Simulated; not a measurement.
# Mg2In2, PBE: a self-consistent calculation at fixed positions

Program: an electronic-structure code (development build), plane waves with its own PAW datasets. The cell matches entry 1538230 of the Crystallography Open Database, at 0.995 times its volume per atom.

## Input

Lengths are in Å, energies in eV and positions fractional. Keys for the starting density, mixing and convergence are left out.

```yaml
crystal:
  lattice:
    - [4.572624, 0.0, 0.0]
    - [0.0, 4.572624, 0.0]
    - [0.0, 0.0, 4.384927]
  atoms:
    - { symbol: Mg, position: [0.0, 0.5, 0.5] }
    - { symbol: Mg, position: [0.5, 0.0, 0.5] }
    - { symbol: In, position: [0.0, 0.0, 0.0] }
    - { symbol: In, position: [0.5, 0.5, 0.0] }
kpoints:
  mp_grid: { grid: [4, 4, 4], shift: [0.0, 0.0, 0.0] }
magnetization:
  spin_polarized: false
scf:
  occupations: { method: tetrahedron }
  lower_state_search: "off"
hamiltonian:
  pseudopotentials: { kind: paw }
  xc: pbe
basis:
  ecutwfc: 420
```

## Result

- Free energy: -15043.5964 eV per cell, -3760.8991 eV per atom (its zero depends on the PAW datasets)
- Valence electrons: 46
- k-points at the start of the run: 18
- Spin: not polarised

Electrons near each atom are the smooth valence density's integral over a sphere (radii in Å: Mg 1.40, In 1.40). The spheres may overlap, only waves up to 11 Å⁻¹ are summed, and the values aren't ionic charges.

| Atom | Electrons |
|---|---|
| Mg 1 | 8.86 |
| Mg 2 | 8.86 |
| In 3 | 11.50 |
| In 4 | 11.50 |

Long-wave Fourier components of the smooth valence density, as its integral over the cell times exp(-iG·r), in electrons:

| h k l | d, Å | Re | Im |
|---|---|---|---|
| 0 0 1 | 4.385 | 3.27 | 0.00 |
| 1 1 0 | 3.233 | 1.57 | 0.00 |
| 1 -1 0 | 3.233 | 1.57 | 0.00 |
| 1 1 1 | 2.602 | 26.3 | 0.00 |
| 1 1 -1 | 2.602 | 26.3 | 0.00 |
| 1 -1 1 | 2.602 | 26.3 | 0.00 |
| 1 -1 -1 | 2.602 | 26.3 | 0.00 |
| 0 2 0 | 2.286 | 23.6 | 0.00 |
| 2 0 0 | 2.286 | 23.6 | 0.00 |
| 0 0 2 | 2.192 | 22.7 | 0.00 |
| 0 2 1 | 2.027 | -2.01 | 0.00 |
| 0 2 -1 | 2.027 | -2.01 | 0.00 |
| 2 0 1 | 2.027 | -2.01 | 0.00 |
| 2 0 -1 | 2.027 | -2.01 | 0.00 |

This state isn't known to be the ground state.
